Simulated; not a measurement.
# Ba2F2Br2, PBE: a self-consistent calculation at fixed positions

Program: an electronic-structure code (development build), plane waves with its own PAW datasets. The cell is a known structure type with other elements put in, at an estimated volume. It was generated, and needn't be a real material.

## Input

Lengths are in Å, energies in eV and positions fractional. Keys for the starting density, mixing and convergence are left out.

```yaml
crystal:
  lattice:
    - [4.428122, 0.0, 0.0]
    - [0.0, 4.428122, 0.0]
    - [0.0, 0.0, 7.281071]
  atoms:
    - { symbol: Ba, position: [0.25, 0.25, 0.2049] }
    - { symbol: Ba, position: [0.75, 0.75, 0.7951] }
    - { symbol: F, position: [0.75, 0.25, 0.0] }
    - { symbol: F, position: [0.25, 0.75, 0.0] }
    - { symbol: Br, position: [0.25, 0.25, 0.6472] }
    - { symbol: Br, position: [0.75, 0.75, 0.3528] }
kpoints:
  mp_grid: { grid: [4, 4, 3], shift: [0.5, 0.5, 0.5] }
magnetization:
  spin_polarized: false
scf:
  occupations: { method: fermi_dirac }
  lower_state_search: "off"
hamiltonian:
  pseudopotentials: { kind: paw }
  xc: pbe
basis:
  ecutwfc: 420
```

## Result

- Free energy: -19095.1456 eV per cell, -3182.5243 eV per atom (its zero depends on the PAW datasets)
- Energy extrapolated to zero smearing: -19095.1456 eV per cell
- Valence electrons: 48
- k-points at the start of the run: 6
- Spin: not polarised

Electrons near each atom are the smooth valence density's integral over a sphere (radii in Å: Ba 1.40, F 0.96, Br 1.40). The spheres may overlap, only waves up to 11 Å⁻¹ are summed, and the values aren't ionic charges.

| Atom | Electrons |
|---|---|
| Ba 1 | 7.37 |
| Ba 2 | 7.37 |
| F 3 | 6.70 |
| F 4 | 6.70 |
| Br 5 | 6.16 |
| Br 6 | 6.16 |

Long-wave Fourier components of the smooth valence density, as its integral over the cell times exp(-iG·r), in electrons:

| h k l | d, Å | Re | Im |
|---|---|---|---|
| 0 0 1 | 7.281 | 10.7 | 0.00 |
| 0 1 1 | 3.783 | -2.83 | 0.00 |
| 0 1 -1 | 3.783 | 2.83 | 0.00 |
| 1 0 1 | 3.783 | -2.83 | 0.00 |
| 1 0 -1 | 3.783 | 2.83 | 0.00 |
| 0 0 2 | 3.640 | 2.09 | 0.00 |
| 1 1 0 | 3.131 | -2.40 | 0.00 |
| 1 -1 0 | 3.131 | 2.40 | 0.00 |
| 1 1 1 | 2.877 | 12.3 | 0.00 |
| 1 1 -1 | 2.877 | 12.3 | 0.00 |
| 1 -1 1 | 2.877 | -12.3 | 0.00 |
| 1 -1 -1 | 2.877 | -12.3 | 0.00 |
| 0 1 2 | 2.812 | -8.14 | 0.00 |
| 0 1 -2 | 2.812 | 8.14 | 0.00 |

This state isn't known to be the ground state.
